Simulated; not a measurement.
# Ba3As3Li4, a composed functional: a self-consistent calculation at fixed positions

Program: an electronic-structure code (development build), plane waves with its own PAW datasets. The cell is a crystal's, with a point defect. It was generated, and needn't be a real material.

## Input

Lengths are in Å, energies in eV and positions fractional. Keys for the starting density, mixing and convergence are left out.

```yaml
crystal:
  lattice:
    - [-0.102274, 7.006505, 0.182696]
    - [4.689969, -0.067057, 0.033358]
    - [2.238375, 3.270525, -7.426564]
  atoms:
    - { symbol: Ba, position: [0.016879, 0.016361, 0.98433] }
    - { symbol: Ba, position: [0.623582, 0.118729, 0.722942] }
    - { symbol: Ba, position: [0.360934, 0.8673, 0.27759] }
    - { symbol: As, position: [0.671599, 0.485575, 0.005489] }
    - { symbol: As, position: [0.228631, 0.215957, 0.575056] }
    - { symbol: As, position: [0.783939, 0.809191, 0.421062] }
    - { symbol: Li, position: [0.642103, 0.348094, 0.364578] }
    - { symbol: Li, position: [0.019187, 0.321802, 0.353116] }
    - { symbol: Li, position: [0.356638, 0.670677, 0.619937] }
    - { symbol: Li, position: [0.971409, 0.688717, 0.62493] }
kpoints:
  mp_grid: { grid: [3, 4, 3], shift: [0.5, 0.5, 0.0] }
magnetization:
  spin_polarized: false
scf:
  occupations: { method: fermi_dirac }
  lower_state_search: "off"
hamiltonian:
  pseudopotentials: { kind: paw }
  xc: { exchange: b88, correlation: vwn5 }
basis:
  ecutwfc: 420
```

## Result

- Free energy: -33664.3216 eV per cell, -3366.4322 eV per atom (its zero depends on the PAW datasets)
- Energy extrapolated to zero smearing: -33664.2571 eV per cell
- Valence electrons: 87
- k-points at the start of the run: 18
- Spin: not polarised

Electrons near each atom are the smooth valence density's integral over a sphere (radii in Å: Ba 1.40, As 1.40, Li 1.40). The spheres may overlap, only waves up to 11 Å⁻¹ are summed, and the values aren't ionic charges.

| Atom | Electrons |
|---|---|
| Ba 1 | 7.43 |
| Ba 2 | 7.45 |
| Ba 3 | 7.46 |
| As 4 | 14.07 |
| As 5 | 14.26 |
| As 6 | 14.24 |
| Li 7 | 2.78 |
| Li 8 | 2.66 |
| Li 9 | 2.81 |
| Li 10 | 2.73 |

Long-wave Fourier components of the smooth valence density, as its integral over the cell times exp(-iG·r), in electrons:

| h k l | d, Å | Re | Im |
|---|---|---|---|
| 0 0 1 | 7.526 | -12.7 | -0.44 |
| 1 0 0 | 6.477 | -2.66 | 10.9 |
| 1 0 1 | 6.221 | 1.88 | 11.5 |
| 0 1 0 | 4.496 | 4.50 | -1.75 |
| 0 1 1 | 4.456 | 1.72 | -0.80 |
| 1 0 -1 | 4.183 | -9.37 | 10.8 |
| 1 0 2 | 3.979 | -10.8 | 11.7 |
| 1 -1 0 | 3.949 | 20.8 | -10.2 |
| 1 1 1 | 3.843 | 21.0 | -14.0 |
| 0 0 2 | 3.763 | 19.8 | 0.38 |
| 1 -1 -1 | 3.521 | -8.65 | -11.0 |
| 2 0 1 | 3.498 | 23.4 | -10.9 |
| 1 1 0 | 3.482 | -7.24 | -7.90 |
| 1 -1 1 | 3.473 | -7.04 | -10.5 |

This state isn't known to be the ground state.
